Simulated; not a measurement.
# Y2Pt4O16K6, PBE: a self-consistent calculation at fixed positions

Program: an electronic-structure code (development build), plane waves with its own PAW datasets. The cell is disordered. It was generated, and needn't be a real material.

## Input

Lengths are in Å, energies in eV and positions fractional. Keys for the starting density, mixing and convergence are left out.

```yaml
crystal:
  lattice:
    - [8.443359, -0.34244, -0.970069]
    - [0.40879, 7.330206, -1.575383]
    - [0.365826, 0.302485, 7.639166]
  atoms:
    - { symbol: "Y", position: [0.860722, 0.754816, 0.378197] }
    - { symbol: "Y", position: [0.87338, 0.160461, 0.636847] }
    - { symbol: Pt, position: [0.577428, 0.008067, 0.415162] }
    - { symbol: Pt, position: [0.989501, 0.40526, 0.967629] }
    - { symbol: Pt, position: [0.629563, 0.722922, 0.038193] }
    - { symbol: Pt, position: [0.266056, 0.907626, 0.332402] }
    - { symbol: O, position: [0.028021, 0.464708, 0.304628] }
    - { symbol: O, position: [0.634761, 0.032912, 0.078925] }
    - { symbol: O, position: [0.273528, 0.307305, 0.382556] }
    - { symbol: O, position: [0.434824, 0.786772, 0.831227] }
    - { symbol: O, position: [0.466458, 0.553956, 0.844753] }
    - { symbol: O, position: [0.927931, 0.47222, 0.556826] }
    - { symbol: O, position: [0.789889, 0.477781, 0.778847] }
    - { symbol: O, position: [0.136131, 0.319373, 0.675202] }
    - { symbol: O, position: [0.574046, 0.675443, 0.319848] }
    - { symbol: O, position: [0.126913, 0.760068, 0.093827] }
    - { symbol: O, position: [0.613962, 0.768615, 0.650207] }
    - { symbol: O, position: [0.638417, 0.43264, 0.913035] }
    - { symbol: O, position: [0.394526, 0.848054, 0.085531] }
    - { symbol: O, position: [0.453643, 0.780593, 0.490257] }
    - { symbol: O, position: [0.677255, 0.23208, 0.234281] }
    - { symbol: O, position: [0.3476, 0.362938, 0.770912] }
    - { symbol: K, position: [0.250579, 0.077809, 0.889354] }
    - { symbol: K, position: [0.567717, 0.422951, 0.520954] }
    - { symbol: K, position: [0.909225, 0.797238, 0.838587] }
    - { symbol: K, position: [0.337872, 0.501407, 0.138424] }
    - { symbol: K, position: [0.205727, 0.625814, 0.57524] }
    - { symbol: K, position: [0.974022, 0.120557, 0.211907] }
kpoints:
  mp_grid: { grid: [2, 3, 3], shift: [0.5, 0.5, 0.5] }
magnetization:
  spin_polarized: false
scf:
  occupations: { method: methfessel_paxton, width: 0.0351 }
  lower_state_search: "off"
hamiltonian:
  pseudopotentials: { kind: paw }
  xc: pbe
basis:
  ecutwfc: 420
```

## Result

- Free energy: -76050.7272 eV per cell, -2716.0974 eV per atom (its zero depends on the PAW datasets)
- Energy extrapolated to zero smearing: -76050.7270 eV per cell
- Valence electrons: 244
- k-points at the start of the run: 9
- Spin: not polarised

Electrons near each atom are the smooth valence density's integral over a sphere (radii in Å: Y 1.40, Pt 1.40, O 0.95, K 1.40). The spheres may overlap, only waves up to 11 Å⁻¹ are summed, and the values aren't ionic charges.

| Atom | Electrons |
|---|---|
| Y 1 | 8.69 |
| Y 2 | 8.71 |
| Pt 3 | 16.69 |
| Pt 4 | 16.61 |
| Pt 5 | 16.72 |
| Pt 6 | 16.69 |
| O 7 | 5.34 |
| O 8 | 5.31 |
| O 9 | 5.28 |
| O 10 | 5.32 |
| O 11 | 5.37 |
| O 12 | 5.36 |
| O 13 | 5.39 |
| O 14 | 5.29 |
| O 15 | 5.44 |
| O 16 | 5.39 |
| O 17 | 5.33 |
| O 18 | 5.35 |
| O 19 | 5.38 |
| O 20 | 5.40 |
| O 21 | 5.31 |
| O 22 | 5.32 |
| K 23 | 7.87 |
| K 24 | 7.94 |
| K 25 | 7.92 |
| K 26 | 7.93 |
| K 27 | 7.94 |
| K 28 | 7.92 |

Long-wave Fourier components of the smooth valence density, as its integral over the cell times exp(-iG·r), in electrons:

| h k l | d, Å | Re | Im |
|---|---|---|---|
| 1 0 0 | 8.483 | -17.7 | 4.51 |
| 0 0 1 | 7.530 | 1.49 | -13.9 |
| 0 1 0 | 7.399 | -12.1 | 23.8 |
| 1 0 -1 | 5.814 | 13.1 | -6.14 |
| 0 1 -1 | 5.779 | -28.0 | 34.1 |
| 1 1 0 | 5.654 | -18.4 | -33.7 |
| 1 -1 0 | 5.501 | -14.5 | 28.1 |
| 1 0 1 | 5.465 | 0.12 | 12.3 |
| 1 1 -1 | 4.939 | -5.25 | -17.2 |
| 0 1 1 | 4.887 | -2.16 | -23.3 |
| 1 -1 1 | 4.629 | 11.8 | 20.0 |
| 1 -1 -1 | 4.276 | 12.8 | -15.1 |
| 2 0 0 | 4.241 | 12.4 | -10.2 |
| 1 1 1 | 4.195 | 5.40 | -17.5 |

This state isn't known to be the ground state.
